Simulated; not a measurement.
# Ni6Mo2, a composed functional: a self-consistent calculation at fixed positions

Program: an electronic-structure code (development build), plane waves with its own PAW datasets. The cell is strained, with displaced atoms. It was generated, and needn't be a real material.

## Input

Lengths are in Å, energies in eV and positions fractional. Keys for the starting density, mixing and convergence are left out.

```yaml
crystal:
  lattice:
    - [5.292722, -0.076576, -0.043991]
    - [-0.063934, 4.211659, -0.122373]
    - [-0.03864, -0.128741, 4.715062]
  atoms:
    - { symbol: Ni, position: [0.244209, 0.99769, 0.180171] }
    - { symbol: Ni, position: [0.744141, 0.937421, 0.144392] }
    - { symbol: Ni, position: [0.759635, 0.48109, 0.844573] }
    - { symbol: Ni, position: [0.259221, 0.43797, 0.878138] }
    - { symbol: Ni, position: [0.963441, 0.534377, 0.35218] }
    - { symbol: Ni, position: [0.516292, 0.010704, 0.705929] }
    - { symbol: Mo, position: [0.041523, 0.011889, 0.679893] }
    - { symbol: Mo, position: [0.516349, 0.528381, 0.349784] }
kpoints:
  mp_grid: { grid: [4, 4, 4], shift: [0.0, 0.0, 0.5] }
magnetization:
  spin_polarized: false
scf:
  occupations: { method: cold, width: 0.0266 }
  lower_state_search: "off"
hamiltonian:
  pseudopotentials: { kind: paw }
  xc: { exchange: { rpw86: 0.74, slater: 0.26 }, correlation: pbe }
basis:
  ecutwfc: 420
```

## Result

- Free energy: -44896.7306 eV per cell, -5612.0913 eV per atom (its zero depends on the PAW datasets)
- Energy extrapolated to zero smearing: -44896.7307 eV per cell
- Valence electrons: 136
- k-points at the start of the run: 32
- Spin: not polarised

Electrons near each atom are the smooth valence density's integral over a sphere (radii in Å: Ni 1.38, Mo 1.40). The spheres may overlap, only waves up to 11 Å⁻¹ are summed, and the values aren't ionic charges.

| Atom | Electrons |
|---|---|
| Ni 1 | 17.81 |
| Ni 2 | 17.90 |
| Ni 3 | 17.88 |
| Ni 4 | 17.95 |
| Ni 5 | 17.89 |
| Ni 6 | 17.83 |
| Mo 7 | 12.67 |
| Mo 8 | 12.63 |

Long-wave Fourier components of the smooth valence density, as the integral over the cell of the density times exp(-iG·r), in electrons:

| h k l | d, Å | Re | Im |
|---|---|---|---|
| 1 0 0 | 5.290 | -0.64 | 3.63 |
| 0 0 1 | 4.709 | 12.2 | 0.86 |
| 0 1 0 | 4.205 | 0.55 | 1.76 |
| 1 0 -1 | 3.549 | -3.62 | 8.77 |
| 1 0 1 | 3.487 | -2.87 | -11.9 |
| 1 -1 0 | 3.342 | -1.40 | -8.69 |
| 1 1 0 | 3.244 | -21.3 | -4.90 |
| 0 1 -1 | 3.229 | -12.2 | 1.55 |
| 0 1 1 | 3.052 | 16.5 | -8.81 |
| 1 -1 1 | 2.770 | 6.30 | 2.35 |
| 1 1 -1 | 2.743 | 0.86 | 5.00 |
| 1 -1 -1 | 2.683 | 12.3 | 11.0 |
| 2 0 0 | 2.645 | -14.6 | -0.46 |
| 1 1 1 | 2.606 | -2.74 | 4.73 |

This state isn't known to be the ground state. Spin polarisation was switched off, and a magnetic state may lie much lower.
